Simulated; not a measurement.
# CaF, r2SCAN: a self-consistent calculation at fixed positions

Program: an electronic-structure code (development build), plane waves with its own PAW datasets. The cell is a known structure type with other elements put in, then strained and with its atoms displaced. It was generated, and needn't be a real material.

## Input

Lengths are in Å, energies in eV and positions fractional. Keys for the starting density, mixing and convergence are left out.

```yaml
crystal:
  lattice:
    - [0.155954, 2.527825, 2.533955]
    - [2.617765, 0.098016, 2.591894]
    - [2.628453, 2.596452, 0.087327]
  atoms:
    - { symbol: Ca, position: [0.008458, 0.996303, 0.991638] }
    - { symbol: F, position: [0.485957, 0.500149, 0.508526] }
kpoints:
  mp_grid: { grid: [6, 6, 6], shift: [0.5, 0.0, 0.0] }
magnetization:
  spin_polarized: false
scf:
  occupations: { method: fermi_dirac, width: 0.0696 }
  lower_state_search: "off"
hamiltonian:
  pseudopotentials: { kind: paw }
  xc: r2scan
basis:
  ecutwfc: 500
```

## Result

- Free energy: -2633.3309 eV per cell, -1316.6654 eV per atom (its zero depends on the PAW datasets)
- Energy extrapolated to zero smearing: -2633.3195 eV per cell
- Valence electrons: 17
- k-points at the start of the run: 108
- Spin: not polarised

Electrons near each atom are the smooth valence density's integral over a sphere (radii in Å: Ca 1.40, F 0.96). The spheres may overlap, only waves up to 11 Å⁻¹ are summed, and the values aren't ionic charges.

| Atom | Electrons |
|---|---|
| Ca 1 | 8.56 |
| F 2 | 6.72 |

Long-wave Fourier components of the smooth valence density, as its integral over the cell times exp(-iG·r), in electrons:

| h k l | d, Å | Re | Im |
|---|---|---|---|
| 1 1 1 | 3.047 | 0.24 | -0.06 |
| 0 0 1 | 2.911 | 0.10 | 0.58 |
| 0 1 0 | 2.894 | 0.09 | 0.13 |
| 1 0 0 | 2.807 | 0.02 | -0.75 |
| 0 1 1 | 2.538 | 9.75 | 0.09 |
| 1 1 0 | 2.516 | 9.68 | 0.29 |
| 1 0 1 | 2.509 | 9.67 | 0.17 |
| 1 1 2 | 1.846 | 6.79 | 0.16 |
| 1 2 1 | 1.840 | 6.76 | 0.26 |
| 2 1 1 | 1.785 | 6.40 | 0.33 |
| 0 1 -1 | 1.769 | 6.33 | 0.10 |
| 1 0 -1 | 1.738 | 6.10 | 0.18 |
| 1 -1 0 | 1.729 | 6.07 | 0.08 |
| 1 2 2 | 1.583 | -0.62 | 0.28 |

This state isn't known to be the ground state.
